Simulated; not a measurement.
# Pb3Yb, a composed functional: a self-consistent calculation at fixed positions

Program: an electronic-structure code (development build), plane waves with its own PAW datasets. The cell matches entry 1538901 of the Crystallography Open Database, at 1.011 times its volume per atom.

## Input

Lengths are in Å, energies in eV and positions fractional. Keys for the starting density, mixing and convergence are left out.

```yaml
crystal:
  lattice:
    - [4.88430856, 0.0, 0.0]
    - [0.0, 4.88430856, 0.0]
    - [0.0, 0.0, 4.88430856]
  atoms:
    - { symbol: Pb, position: [0.0, 0.5, 0.5] }
    - { symbol: Pb, position: [0.5, 0.0, 0.5] }
    - { symbol: Pb, position: [0.5, 0.5, 0.0] }
    - { symbol: Yb, position: [0.0, 0.0, 0.0], spin: 1.0 }
kpoints:
  mp_grid: { grid: [2, 2, 2], shift: [0, 0, 0] }
magnetization:
  spin_polarized: true
scf:
  occupations: { method: fermi_dirac }
hamiltonian:
  pseudopotentials: { kind: paw }
  xc:
    exchange: pbe
    correlation: pbe
    exx: [{ coeff: 0.233, omega: 1.144 }, { coeff: 0.119 }]
basis:
  ecutwfc: 420
```

## Result

The hybrid ran on the mesh above. Its free energy and density were then corrected to a 4×4×4 mesh, by adding the change that a PBE run showed between the two meshes.

- Free energy: -49517.8547 eV per cell, -12379.4637 eV per atom (its zero depends on the PAW datasets)
- Valence electrons: 66
- k-points at the start of the run: 4
- Spin: collinear, with every site's spin moment under 0.01 μB

Electrons near each atom are the smooth valence density's integral over a sphere (radii in Å: Pb 1.40, Yb 1.40). The spheres may overlap, only waves up to 11 Å⁻¹ are summed, and the values aren't ionic charges.

| Atom | Electrons |
|---|---|
| Pb 1 | 12.02 |
| Pb 2 | 12.02 |
| Pb 3 | 12.02 |
| Yb 4 | 22.05 |

Long-wave Fourier components of the smooth valence density, as its integral over the cell times exp(-iG·r), in electrons:

| h k l | d, Å | Re | Im |
|---|---|---|---|
| 0 0 1 | 4.884 | 9.55 | 0.00 |
| 0 1 0 | 4.884 | 9.55 | 0.00 |
| 1 0 0 | 4.884 | 9.55 | 0.00 |
| 0 1 1 | 3.454 | 9.17 | 0.00 |
| 0 1 -1 | 3.454 | 9.17 | 0.00 |
| 1 0 1 | 3.454 | 9.17 | 0.00 |
| 1 0 -1 | 3.454 | 9.17 | 0.00 |
| 1 1 0 | 3.454 | 9.17 | 0.00 |
| 1 -1 0 | 3.454 | 9.17 | 0.00 |
| 1 1 1 | 2.820 | 36.8 | 0.00 |
| 1 1 -1 | 2.820 | 36.8 | 0.00 |
| 1 -1 1 | 2.820 | 36.8 | 0.00 |
| 1 -1 -1 | 2.820 | 36.8 | 0.00 |
| 0 0 2 | 2.442 | 31.9 | 0.00 |

This state isn't known to be the ground state.
